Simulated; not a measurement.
# Ga4NaNiRh2Se4, PBEsol: a self-consistent calculation at fixed positions

Program: an electronic-structure code (development build), plane waves with its own PAW datasets. The cell is a stack of two films. It was generated, and needn't be a real material.

## Input

Lengths are in Å, energies in eV and positions fractional. Keys for the starting density, mixing and convergence are left out.

```yaml
crystal:
  lattice:
    - [6.431895, 0.030218, 0.040748]
    - [1.178015, -3.927582, 0.033027]
    - [0.059911, -0.064801, 9.796721]
  atoms:
    - { symbol: Ga, position: [0.801325, 0.280044, 0.112192] }
    - { symbol: Ga, position: [0.476221, 0.464628, 0.219386] }
    - { symbol: Na, position: [0.758706, 0.881299, 0.355709] }
    - { symbol: Ga, position: [0.226977, 0.111023, 0.25425] }
    - { symbol: Ga, position: [0.09637, 0.646397, 0.069331] }
    - { symbol: Ni, position: [0.857709, 0.620498, 0.731267] }
    - { symbol: Rh, position: [0.444374, 0.824305, 0.578293] }
    - { symbol: Rh, position: [0.196034, 0.439141, 0.851507] }
    - { symbol: Se, position: [0.884083, 0.181608, 0.879816] }
    - { symbol: Se, position: [0.744682, 0.21221, 0.578934] }
    - { symbol: Se, position: [0.195611, 0.379408, 0.617442] }
    - { symbol: Se, position: [0.448386, 0.87147, 0.845459] }
kpoints:
  mp_grid: { grid: [3, 5, 2], shift: [0.0, 0.5, 0.0] }
magnetization:
  spin_polarized: false
scf:
  occupations: { method: fermi_dirac }
  lower_state_search: "off"
hamiltonian:
  pseudopotentials: { kind: paw }
  xc: pbesol
basis:
  ecutwfc: 420
```

## Result

- Free energy: -56627.3348 eV per cell, -4718.9446 eV per atom (its zero depends on the PAW datasets)
- Energy extrapolated to zero smearing: -56627.2145 eV per cell
- Valence electrons: 177
- k-points at the start of the run: 16
- Spin: not polarised

Electrons near each atom are the smooth valence density's integral over a sphere (radii in Å: Ga 1.40, Na 1.40, Ni 1.38, Rh 1.40, Se 1.40). The spheres may overlap, only waves up to 11 Å⁻¹ are summed, and the values aren't ionic charges.

| Atom | Electrons |
|---|---|
| Ga 1 | 12.17 |
| Ga 2 | 12.09 |
| Na 3 | 8.37 |
| Ga 4 | 11.85 |
| Ga 5 | 12.07 |
| Ni 6 | 17.79 |
| Rh 7 | 16.07 |
| Rh 8 | 16.56 |
| Se 9 | 15.13 |
| Se 10 | 14.94 |
| Se 11 | 15.18 |
| Se 12 | 14.90 |

Long-wave Fourier components of the smooth valence density, as its integral over the cell times exp(-iG·r), in electrons:

| h k l | d, Å | Re | Im |
|---|---|---|---|
| 0 0 1 | 9.796 | 5.77 | 34.0 |
| 1 0 0 | 6.169 | 6.57 | -1.33 |
| 1 0 1 | 5.240 | 17.2 | 3.33 |
| 1 0 -1 | 5.201 | 21.5 | -15.6 |
| 0 0 2 | 4.898 | -21.4 | -16.1 |
| 0 1 0 | 3.933 | -14.3 | -12.0 |
| 1 0 2 | 3.851 | 4.54 | 5.74 |
| 1 1 0 | 3.845 | -9.71 | -6.46 |
| 1 0 -2 | 3.821 | -1.04 | 3.97 |
| 0 1 1 | 3.666 | -18.1 | -13.5 |
| 0 1 -1 | 3.633 | -2.49 | 6.20 |
| 1 1 1 | 3.602 | 19.7 | -23.0 |
| 1 1 -1 | 3.558 | 3.85 | 28.1 |
| 0 0 3 | 3.265 | -20.2 | 31.2 |

This state isn't known to be the ground state.
